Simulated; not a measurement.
# O8Te2S2, LDA: a self-consistent calculation at fixed positions

Program: an electronic-structure code (development build), plane waves with its own PAW datasets. The cell is a known structure type with other elements put in, at an estimated volume, with no exact symmetry. It was generated, and needn't be a real material.

## Input

Lengths are in Å, energies in eV and positions fractional. Keys for the starting density, mixing and convergence are left out.

```yaml
crystal:
  lattice:
    - [4.323645, 0.0, 0.0]
    - [-0.082423, 6.65072, 0.0]
    - [-2.116194, -3.330338, 6.177512]
  atoms:
    - { symbol: O, position: [0.358, 0.786, 0.207] }
    - { symbol: Te, position: [0.3593, 0.113, 0.2257] }
    - { symbol: O, position: [0.832, 0.251, 0.494] }
    - { symbol: O, position: [0.695, 0.057, 0.1] }
    - { symbol: O, position: [0.353, 0.422, 0.22] }
    - { symbol: O, position: [0.84, 0.758, 0.508] }
    - { symbol: S, position: [0.8841, 0.373, 0.7582] }
    - { symbol: Te, position: [0.6364, 0.8902, 0.7798] }
    - { symbol: O, position: [0.098, 0.958, 0.906] }
    - { symbol: O, position: [0.644, 0.578, 0.787] }
    - { symbol: O, position: [0.626, 0.195, 0.769] }
    - { symbol: S, position: [0.6283, 0.6174, 0.2464] }
kpoints:
  mp_grid: { grid: [5, 3, 3], shift: [0.0, 0.0, 0.0] }
magnetization:
  spin_polarized: false
scf:
  occupations: { method: fermi_dirac }
  lower_state_search: "off"
hamiltonian:
  pseudopotentials: { kind: paw }
  xc: lda
basis:
  ecutwfc: 420
```

## Result

- Free energy: -19826.5277 eV per cell, -1652.2106 eV per atom (its zero depends on the PAW datasets)
- Energy extrapolated to zero smearing: -19826.5277 eV per cell
- Valence electrons: 92
- k-points at the start of the run: 23
- Spin: not polarised

Electrons near each atom are the smooth valence density's integral over a sphere (radii in Å: O 0.95, Te 1.40, S 1.32). The spheres may overlap, only waves up to 11 Å⁻¹ are summed, and the values aren't ionic charges.

| Atom | Electrons |
|---|---|
| O 1 | 5.70 |
| Te 2 | 14.39 |
| O 3 | 5.67 |
| O 4 | 5.77 |
| O 5 | 5.74 |
| O 6 | 5.68 |
| S 7 | 6.45 |
| Te 8 | 14.40 |
| O 9 | 5.77 |
| O 10 | 5.69 |
| O 11 | 5.74 |
| S 12 | 6.55 |

Long-wave Fourier components of the smooth valence density, as its integral over the cell times exp(-iG·r), in electrons:

| h k l | d, Å | Re | Im |
|---|---|---|---|
| 0 0 1 | 6.178 | 7.42 | -0.09 |
| 0 1 -1 | 5.858 | 17.8 | -0.21 |
| 0 1 0 | 5.854 | 17.9 | -0.69 |
| 1 0 0 | 4.082 | -19.6 | 14.7 |
| 1 0 -1 | 4.080 | 19.5 | -14.8 |
| 1 -1 0 | 3.646 | 0.01 | 0.10 |
| 1 1 -1 | 3.604 | 0.10 | 0.03 |
| 0 1 -2 | 3.503 | 2.18 | 0.86 |
| 0 1 1 | 3.500 | 1.79 | 1.41 |
| 0 2 -1 | 3.325 | 31.0 | -1.26 |
| 1 -1 1 | 3.141 | -7.46 | -1.35 |
| 1 -1 -1 | 3.138 | 7.67 | 2.32 |
| 1 1 0 | 3.113 | -8.04 | -1.13 |
| 1 1 -2 | 3.113 | 7.84 | 2.05 |

This state isn't known to be the ground state.
